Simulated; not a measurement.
# Sb, PBE: a self-consistent calculation at fixed positions

Program: an electronic-structure code (development build), plane waves with its own PAW datasets. The system is an isolated atom, molecule or cluster in a periodic box.

## Input

Lengths are in Å, energies in eV and positions fractional. Keys for the starting density, mixing and convergence are left out.

```yaml
crystal:
  lattice:
    - [5.618638, 0.0, 0.0]
    - [0.0, 5.300022, 0.0]
    - [0.0, 0.0, 7.598761]
  atoms:
    - { symbol: Sb, position: [0.855532, 0.179378, 0.251644] }
kpoints:
  mp_grid: { grid: [1, 1, 1], shift: [0.0, 0.0, 0.0] }
magnetization:
  spin_polarized: false
scf:
  occupations: { method: fermi_dirac }
  lower_state_search: "off"
hamiltonian:
  pseudopotentials: { kind: paw }
  xc: pbe
basis:
  ecutwfc: 420
```

## Result

- Free energy: -6480.4330 eV per cell, -6480.4330 eV per atom (its zero depends on the PAW datasets)
- Energy extrapolated to zero smearing: -6480.2390 eV per cell
- Valence electrons: 15
- k-points at the start of the run: 1
- Spin: not polarised

Electrons near each atom are the smooth valence density's integral over a sphere (radii in Å: Sb 1.40). The spheres may overlap, only waves up to 11 Å⁻¹ are summed, and the values aren't ionic charges.

| Atom | Electrons |
|---|---|
| Sb 1 | 12.81 |

Long-wave Fourier components of the smooth valence density, as its integral over the cell times exp(-iG·r), in electrons:

| h k l | d, Å | Re | Im |
|---|---|---|---|
| 0 0 1 | 7.599 | -0.14 | -13.4 |
| 1 0 0 | 5.619 | 7.71 | 9.87 |
| 0 1 0 | 5.300 | 5.30 | -11.2 |
| 1 0 1 | 4.518 | 8.92 | -7.12 |
| 1 0 -1 | 4.518 | -9.07 | 6.93 |
| 0 1 1 | 4.347 | -10.2 | -4.73 |
| 0 1 -1 | 4.347 | 10.1 | 4.95 |
| 1 1 0 | 3.855 | 10.4 | -2.32 |
| 1 -1 0 | 3.855 | -4.76 | 9.51 |
| 0 0 2 | 3.799 | -10.2 | 0.21 |
| 1 1 1 | 3.438 | -2.24 | -9.59 |
| 1 1 -1 | 3.438 | 2.04 | 9.63 |
| 1 -1 1 | 3.438 | 8.85 | 4.31 |
| 1 -1 -1 | 3.438 | -8.76 | -4.50 |

This state isn't known to be the ground state.
